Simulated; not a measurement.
# Tl2Na2, r2SCAN: a self-consistent calculation at fixed positions

Program: an electronic-structure code (development build), plane waves with its own PAW datasets. The cell is strained, with displaced atoms. It was generated, and needn't be a real material.

## Input

Lengths are in Å, energies in eV and positions fractional. Keys for the starting density, mixing and convergence are left out.

```yaml
crystal:
  lattice:
    - [0.013185, 3.671626, 3.641271]
    - [3.658923, 7.6e-05, 3.654381]
    - [3.641169, 3.666981, 0.01783]
  atoms:
    - { symbol: Tl, position: [0.520657, 0.505975, 0.494423] }
    - { symbol: Tl, position: [0.764422, 0.754485, 0.740567] }
    - { symbol: Na, position: [0.986609, 0.98228, 0.005391] }
    - { symbol: Na, position: [0.251407, 0.273669, 0.248548] }
kpoints:
  mp_grid: { grid: [4, 4, 4], shift: [0.0, 0.5, 0.5] }
magnetization:
  spin_polarized: false
scf:
  occupations: { method: fermi_dirac, width: 0.0167 }
  lower_state_search: "off"
hamiltonian:
  pseudopotentials: { kind: paw }
  xc: r2scan
basis:
  ecutwfc: 500
```

## Result

- Free energy: -25895.0082 eV per cell, -6473.7520 eV per atom (its zero depends on the PAW datasets)
- Energy extrapolated to zero smearing: -25895.0071 eV per cell
- Valence electrons: 44
- k-points at the start of the run: 32
- Spin: not polarised

Electrons near each atom are the smooth valence density's integral over a sphere (radii in Å: Tl 1.40, Na 1.40). The spheres may overlap, only waves up to 11 Å⁻¹ are summed, and the values aren't ionic charges.

| Atom | Electrons |
|---|---|
| Tl 1 | 11.35 |
| Tl 2 | 11.35 |
| Na 3 | 8.30 |
| Na 4 | 8.30 |

Long-wave Fourier components of the smooth valence density, as its integral over the cell times exp(-iG·r), in electrons:

| h k l | d, Å | Re | Im |
|---|---|---|---|
| 1 1 1 | 4.227 | -1.32 | 0.51 |
| 0 1 0 | 4.227 | -2.73 | 3.11 |
| 1 0 0 | 4.207 | -0.99 | 3.61 |
| 0 0 1 | 4.200 | -2.30 | 1.23 |
| 1 0 1 | 3.669 | -0.04 | -0.18 |
| 0 1 1 | 3.643 | 0.05 | 1.27 |
| 1 1 0 | 3.639 | -0.11 | 2.11 |
| 1 -1 0 | 2.587 | 23.8 | -0.19 |
| 1 2 1 | 2.586 | 23.3 | -1.62 |
| 2 1 1 | 2.585 | 23.3 | -1.80 |
| 1 1 2 | 2.584 | 23.7 | -0.63 |
| 0 1 -1 | 2.582 | 23.6 | -0.99 |
| 1 0 -1 | 2.564 | 23.5 | -1.16 |
| 2 1 2 | 2.211 | 0.77 | 1.05 |

This state isn't known to be the ground state.
